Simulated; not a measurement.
# Cu2Sc2F4, PBE with spin-orbit coupling: a self-consistent calculation at fixed positions

Program: an electronic-structure code (development build), plane waves with its own PAW datasets. The cell is a known structure type with other elements put in, at an estimated volume. It was generated, and needn't be a real material.

## Input

Lengths are in Å, energies in eV and positions fractional. Keys for the starting density, mixing and convergence are left out.

```yaml
crystal:
  lattice:
    - [3.31696358, 0.0, 0.0]
    - [-1.6584813, 2.87257704, 0.0]
    - [0.0, 0.0, 11.76607799]
  atoms:
    - { symbol: Cu, position: [0.3333, 0.6667, 0.25], spin: 1, spin_axis: [0.0, 0.0, 1.0] }
    - { symbol: Cu, position: [0.6666, 0.3333, 0.75], spin: 1, spin_axis: [0.0, 0.0, 1.0] }
    - { symbol: Sc, position: [0.0, 0.0, 0.0] }
    - { symbol: Sc, position: [0.0, 0.0, 0.5] }
    - { symbol: F, position: [0.3333, 0.6667, 0.08941] }
    - { symbol: F, position: [0.6666, 0.3333, 0.58941] }
    - { symbol: F, position: [0.3333, 0.6667, 0.41059] }
    - { symbol: F, position: [0.6667, 0.3334, 0.91059] }
kpoints:
  mp_grid: { grid: [6, 6, 2], shift: [0.0, 0.0, 0.5] }
magnetization:
  noncollinear: true
  spin_orbit: true
scf:
  occupations: { method: fermi_dirac, width: 0.1032 }
hamiltonian:
  pseudopotentials: { kind: paw_fr }
  xc: pbe
basis:
  ecutwfc: 420
```

## Result

- Free energy: -20757.7663 eV per cell, -2594.7208 eV per atom (its zero depends on the PAW datasets)
- Energy extrapolated to zero smearing: -20757.6715 eV per cell
- Valence electrons: 88
- k-points at the start of the run: 72
- Spin: spinor wavefunctions
- Total spin moment of the cell: about (0.0, 0.0, -1.7) μB

Electrons near each atom are the smooth valence density's integral over a sphere (radii in Å: Cu 1.40, Sc 1.40, F 0.96). The spheres may overlap, only waves up to 11 Å⁻¹ are summed, and the values aren't ionic charges. The spin moments are the program's own, under a smooth weight round each atom that overlaps its neighbours', so an atom can show some of a neighbour's spin and they needn't add up to the total.

| Atom | Electrons | Spin moment (x, y, z), μB |
|---|---|---|
| Cu 1 | 18.68 | 0.00, 0.00, -0.01 |
| Cu 2 | 18.68 | 0.00, 0.00, -0.01 |
| Sc 3 | 9.81 | 0.01, 0.00, -0.53 |
| Sc 4 | 9.81 | 0.00, 0.01, -0.53 |
| F 5 | 6.79 | 0.00, 0.00, -0.10 |
| F 6 | 6.79 | 0.00, 0.00, -0.10 |
| F 7 | 6.79 | 0.00, 0.00, -0.10 |
| F 8 | 6.79 | 0.00, 0.00, -0.10 |

Long-wave Fourier components of the smooth valence density, as its integral over the cell times exp(-iG·r), in electrons:

| h k l | d, Å | Re | Im |
|---|---|---|---|
| 0 0 2 | 5.883 | -5.70 | 0.00 |
| 0 0 4 | 2.942 | 28.4 | 0.00 |
| 0 1 0 | 2.873 | -12.6 | 0.00 |
| 1 0 0 | 2.873 | -12.6 | -0.01 |
| 1 -1 0 | 2.873 | -12.6 | -0.01 |
| 0 1 1 | 2.791 | 33.9 | 0.00 |
| 0 1 -1 | 2.791 | -33.9 | 0.00 |
| 1 0 1 | 2.791 | -33.9 | -0.01 |
| 1 0 -1 | 2.791 | 33.9 | 0.01 |
| 1 -1 1 | 2.791 | 33.9 | 0.01 |
| 1 -1 -1 | 2.791 | -33.9 | -0.01 |
| 0 1 2 | 2.581 | 20.3 | 0.00 |
| 0 1 -2 | 2.581 | 20.3 | 0.00 |
| 1 0 2 | 2.581 | 20.3 | 0.01 |

This state isn't known to be the ground state.
